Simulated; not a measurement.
# P4Nb4Zr4, PBE: a self-consistent calculation at fixed positions

Program: an electronic-structure code (development build), plane waves with its own PAW datasets. The cell is disordered. It was generated, and needn't be a real material.

## Input

Lengths are in Å, energies in eV and positions fractional. Keys for the starting density, mixing and convergence are left out.

```yaml
crystal:
  lattice:
    - [6.589364, 0.683935, 0.664529]
    - [-0.432142, 5.686777, -0.284102]
    - [-0.118126, -0.695802, 5.985569]
  atoms:
    - { symbol: P, position: [0.716881, 0.869855, 0.830194] }
    - { symbol: P, position: [0.920749, 0.044842, 0.61913] }
    - { symbol: P, position: [0.03919, 0.890219, 0.101778] }
    - { symbol: P, position: [0.095609, 0.51152, 0.076315] }
    - { symbol: Nb, position: [0.254093, 0.179744, 0.791359] }
    - { symbol: Nb, position: [0.347735, 0.717388, 0.420721] }
    - { symbol: Nb, position: [0.772055, 0.729424, 0.342048] }
    - { symbol: Nb, position: [0.366711, 0.731036, 0.897092] }
    - { symbol: Zr, position: [0.232035, 0.225523, 0.321437] }
    - { symbol: Zr, position: [0.005471, 0.567314, 0.680628] }
    - { symbol: Zr, position: [0.5893, 0.351418, 0.049083] }
    - { symbol: Zr, position: [0.62899, 0.324578, 0.552109] }
kpoints:
  mp_grid: { grid: [3, 3, 3], shift: [0.5, 0.0, 0.0] }
magnetization:
  spin_polarized: false
scf:
  occupations: { method: fermi_dirac }
  lower_state_search: "off"
hamiltonian:
  pseudopotentials: { kind: paw }
  xc: pbe
basis:
  ecutwfc: 420
```

## Result

- Free energy: -37967.1248 eV per cell, -3163.9271 eV per atom (its zero depends on the PAW datasets)
- Energy extrapolated to zero smearing: -37966.9241 eV per cell
- Valence electrons: 120
- k-points at the start of the run: 14
- Spin: not polarised

Electrons near each atom are the smooth valence density's integral over a sphere (radii in Å: P 1.39, Nb 1.40, Zr 1.40). The spheres may overlap, only waves up to 11 Å⁻¹ are summed, and the values aren't ionic charges.

| Atom | Electrons |
|---|---|
| P 1 | 4.77 |
| P 2 | 4.95 |
| P 3 | 4.95 |
| P 4 | 5.13 |
| Nb 5 | 11.50 |
| Nb 6 | 11.34 |
| Nb 7 | 11.46 |
| Nb 8 | 11.58 |
| Zr 9 | 10.31 |
| Zr 10 | 10.38 |
| Zr 11 | 10.15 |
| Zr 12 | 10.19 |

Long-wave Fourier components of the smooth valence density, as its integral over the cell times exp(-iG·r), in electrons:

| h k l | d, Å | Re | Im |
|---|---|---|---|
| 1 0 0 | 6.639 | -7.09 | -12.8 |
| 0 0 1 | 5.931 | -6.84 | 4.92 |
| 0 1 0 | 5.631 | -12.3 | 4.40 |
| 1 0 1 | 4.591 | 0.76 | -3.17 |
| 0 1 -1 | 4.468 | -2.37 | -2.78 |
| 1 1 0 | 4.368 | -0.79 | -0.35 |
| 1 0 -1 | 4.272 | -8.48 | -8.69 |
| 1 -1 0 | 4.224 | 6.39 | -8.54 |
| 0 1 1 | 3.784 | 6.02 | -0.69 |
| 1 -1 1 | 3.755 | -1.24 | -11.4 |
| 1 1 -1 | 3.660 | 4.30 | 0.65 |
| 1 1 1 | 3.390 | 3.87 | 0.59 |
| 2 0 0 | 3.319 | -13.5 | 0.54 |
| 1 -1 -1 | 3.194 | -0.32 | 10.2 |

This state isn't known to be the ground state.
